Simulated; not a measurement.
# Y2Rh2, a composed functional: a self-consistent calculation at fixed positions

Program: an electronic-structure code (development build), plane waves with its own PAW datasets. The cell is a slab in vacuum. It was generated, and needn't be a real material.

## Input

Lengths are in Å, energies in eV and positions fractional. Keys for the starting density, mixing and convergence are left out.

```yaml
crystal:
  lattice:
    - [3.436784, 0.0, 0.0]
    - [0.00638, 3.426213, 0.0]
    - [0.0, 0.0, 15.301258]
  atoms:
    - { symbol: "Y", position: [0.526194, 0.541391, 0.178785] }
    - { symbol: "Y", position: [0.480599, 0.469271, 0.365661] }
    - { symbol: Rh, position: [0.924892, 0.052575, 0.073994] }
    - { symbol: Rh, position: [0.982461, 0.080064, 0.267757] }
kpoints:
  mp_grid: { grid: [5, 5, 1], shift: [0.0, 0.0, 0.0] }
magnetization:
  spin_polarized: false
scf:
  occupations: { method: fermi_dirac }
  lower_state_search: "off"
hamiltonian:
  pseudopotentials: { kind: paw }
  xc: { exchange: { rpbe: 0.11, slater: 0.89 }, correlation: vwn5 }
basis:
  ecutwfc: 420
```

## Result

- Free energy: -20123.2694 eV per cell, -5030.8173 eV per atom (its zero depends on the PAW datasets)
- Energy extrapolated to zero smearing: -20123.1821 eV per cell
- Valence electrons: 56
- k-points at the start of the run: 13
- Spin: not polarised

Electrons near each atom are the smooth valence density's integral over a sphere (radii in Å: Y 1.40, Rh 1.40). The spheres may overlap, only waves up to 11 Å⁻¹ are summed, and the values aren't ionic charges.

| Atom | Electrons |
|---|---|
| Y 1 | 9.28 |
| Y 2 | 9.10 |
| Rh 3 | 16.04 |
| Rh 4 | 16.53 |

Long-wave Fourier components of the smooth valence density, as its integral over the cell times exp(-iG·r), in electrons:

| h k l | d, Å | Re | Im |
|---|---|---|---|
| 0 0 1 | 15.301 | 10.7 | -41.6 |
| 0 0 2 | 7.651 | -13.2 | -7.16 |
| 0 0 3 | 5.100 | 6.02 | -3.32 |
| 0 0 4 | 3.825 | -0.39 | -12.9 |
| 1 0 0 | 3.437 | 10.5 | 7.01 |
| 0 1 0 | 3.426 | 9.85 | -9.21 |
| 1 0 1 | 3.353 | 13.3 | -1.12 |
| 1 0 -1 | 3.353 | 5.13 | 12.1 |
| 0 1 1 | 3.343 | 3.08 | -6.98 |
| 0 1 -1 | 3.343 | 16.8 | 4.34 |
| 1 0 2 | 3.135 | 4.43 | -5.33 |
| 1 0 -2 | 3.135 | -5.99 | 7.90 |
| 0 1 2 | 3.127 | 1.23 | -5.04 |
| 0 1 -2 | 3.127 | 0.29 | 9.84 |

This state isn't known to be the ground state.
